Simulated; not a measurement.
# Sc6Cd6, PBEsol with spin-orbit coupling: a self-consistent calculation at fixed positions

Program: an electronic-structure code (development build), plane waves with its own PAW datasets. The cell is a known structure type with other elements put in, at an estimated volume. It was generated, and needn't be a real material.

## Input

Lengths are in Å, energies in eV and positions fractional. Keys for the starting density, mixing and convergence are left out.

```yaml
crystal:
  lattice:
    - [3.780791, 0.0, 0.0]
    - [1.890395, -5.277231, 0.0]
    - [0.0, 0.0, -14.038316]
  atoms:
    - { symbol: Sc, position: [0.07187, 0.85626, 0.8904] }
    - { symbol: Sc, position: [0.92813, 0.14374, 0.3904] }
    - { symbol: Sc, position: [0.92813, 0.14374, 0.1096] }
    - { symbol: Sc, position: [0.07187, 0.85626, 0.6096] }
    - { symbol: Sc, position: [0.3912, 0.2176, 0.75] }
    - { symbol: Sc, position: [0.6088, 0.7824, 0.25] }
    - { symbol: Cd, position: [0.67745, 0.6451, 0.75] }
    - { symbol: Cd, position: [0.32255, 0.3549, 0.25] }
    - { symbol: Cd, position: [0.64055, 0.7189, 0.45059] }
    - { symbol: Cd, position: [0.35945, 0.2811, 0.95059] }
    - { symbol: Cd, position: [0.35945, 0.2811, 0.54941] }
    - { symbol: Cd, position: [0.64055, 0.7189, 0.04941] }
kpoints:
  mp_grid: { grid: [5, 4, 2], shift: [0.5, 0.5, 0.5] }
magnetization:
  noncollinear: true
  spin_orbit: true
scf:
  occupations: { method: gaussian, width: 0.0107 }
hamiltonian:
  pseudopotentials: { kind: paw_fr }
  xc: pbesol
basis:
  ecutwfc: 420
```

## Result

- Free energy: -61788.2517 eV per cell, -5149.0210 eV per atom (its zero depends on the PAW datasets)
- Energy extrapolated to zero smearing: -61788.2509 eV per cell
- Valence electrons: 186
- k-points at the start of the run: 10
- Spin: spinor wavefunctions, with every site's spin moment under 0.01 μB

Electrons near each atom are the smooth valence density's integral over a sphere (radii in Å: Sc 1.40, Cd 1.40). The spheres may overlap, only waves up to 11 Å⁻¹ are summed, and the values aren't ionic charges.

| Atom | Electrons |
|---|---|
| Sc 1 | 9.45 |
| Sc 2 | 9.45 |
| Sc 3 | 9.45 |
| Sc 4 | 9.45 |
| Sc 5 | 9.48 |
| Sc 6 | 9.48 |
| Cd 7 | 18.91 |
| Cd 8 | 18.91 |
| Cd 9 | 18.84 |
| Cd 10 | 18.84 |
| Cd 11 | 18.84 |
| Cd 12 | 18.84 |

Long-wave Fourier components of the smooth valence density, as its integral over the cell times exp(-iG·r), in electrons:

| h k l | d, Å | Re | Im |
|---|---|---|---|
| 0 0 2 | 7.019 | 11.0 | 0.00 |
| 0 1 0 | 5.277 | -9.14 | 0.00 |
| 0 1 1 | 4.940 | -6.82 | 0.00 |
| 0 1 -1 | 4.940 | 6.82 | 0.00 |
| 0 1 2 | 4.218 | 10.0 | 0.00 |
| 0 1 -2 | 4.218 | 10.0 | 0.00 |
| 1 0 0 | 3.559 | -36.3 | 0.00 |
| 1 1 0 | 3.559 | -36.4 | 0.00 |
| 0 0 4 | 3.510 | 36.5 | 0.00 |
| 0 1 3 | 3.501 | 36.6 | 0.00 |
| 0 1 -3 | 3.501 | -36.6 | 0.00 |
| 1 0 1 | 3.450 | 4.06 | 0.00 |
| 1 0 -1 | 3.450 | -4.06 | 0.00 |
| 1 1 1 | 3.450 | -4.06 | 0.00 |

A later search on this cell and these settings reached a state 1.4 meV per atom lower, so the state above isn't the ground state.
